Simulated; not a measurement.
# Sn2Lu2Au2, PBE: a self-consistent calculation at fixed positions

Program: an electronic-structure code (development build), plane waves with its own PAW datasets. The cell is a known structure type with other elements put in, then strained and with its atoms displaced. It was generated, and needn't be a real material.

## Input

Lengths are in Å, energies in eV and positions fractional. Keys for the starting density, mixing and convergence are left out.

```yaml
crystal:
  lattice:
    - [4.420106, -0.07131, 0.036404]
    - [-2.271809, 4.012484, 0.003344]
    - [0.056802, 0.03882, 6.747672]
  atoms:
    - { symbol: Sn, position: [0.297021, 0.635866, 0.277599] }
    - { symbol: Sn, position: [0.704865, 0.304241, 0.774319] }
    - { symbol: Lu, position: [0.059906, 0.008981, 0.981013] }
    - { symbol: Lu, position: [0.004379, 0.009284, 0.496421] }
    - { symbol: Au, position: [0.341234, 0.64405, 0.70412] }
    - { symbol: Au, position: [0.652144, 0.374144, 0.181954] }
kpoints:
  mp_grid: { grid: [5, 5, 3], shift: [0.0, 0.0, 0.0] }
magnetization:
  spin_polarized: false
scf:
  occupations: { method: fermi_dirac }
  lower_state_search: "off"
hamiltonian:
  pseudopotentials: { kind: paw }
  xc: pbe
basis:
  ecutwfc: 420
```

## Result

- Free energy: -67814.0545 eV per cell, -11302.3424 eV per atom (its zero depends on the PAW datasets)
- Energy extrapolated to zero smearing: -67814.0326 eV per cell
- Valence electrons: 116
- k-points at the start of the run: 38
- Spin: not polarised

Electrons near each atom are the smooth valence density's integral over a sphere (radii in Å: Sn 1.40, Lu 1.40, Au 1.40). The spheres may overlap, only waves up to 11 Å⁻¹ are summed, and the values aren't ionic charges.

| Atom | Electrons |
|---|---|
| Sn 1 | 12.64 |
| Sn 2 | 12.71 |
| Lu 3 | 23.08 |
| Lu 4 | 23.01 |
| Au 5 | 18.19 |
| Au 6 | 18.21 |

Long-wave Fourier components of the smooth valence density, as the integral over the cell of the density times exp(-iG·r), in electrons:

| h k l | d, Å | Re | Im |
|---|---|---|---|
| 0 0 1 | 6.747 | 1.84 | 3.07 |
| 0 1 0 | 3.975 | 10.6 | -3.09 |
| 1 -1 0 | 3.915 | 17.8 | -3.52 |
| 1 0 0 | 3.811 | 16.2 | -7.99 |
| 0 1 1 | 3.442 | -3.94 | -3.94 |
| 0 1 -1 | 3.408 | 1.83 | -14.5 |
| 1 -1 1 | 3.400 | -10.9 | -20.1 |
| 0 0 2 | 3.373 | -0.17 | -5.79 |
| 1 -1 -1 | 3.373 | 8.78 | -14.3 |
| 1 0 1 | 3.347 | 1.27 | 5.79 |
| 1 0 -1 | 3.290 | -6.07 | 2.18 |
| 0 1 2 | 2.587 | 46.5 | 8.43 |
| 1 -1 2 | 2.567 | 40.6 | -3.19 |
| 0 1 -2 | 2.558 | 47.3 | -13.0 |

This state isn't known to be the ground state.
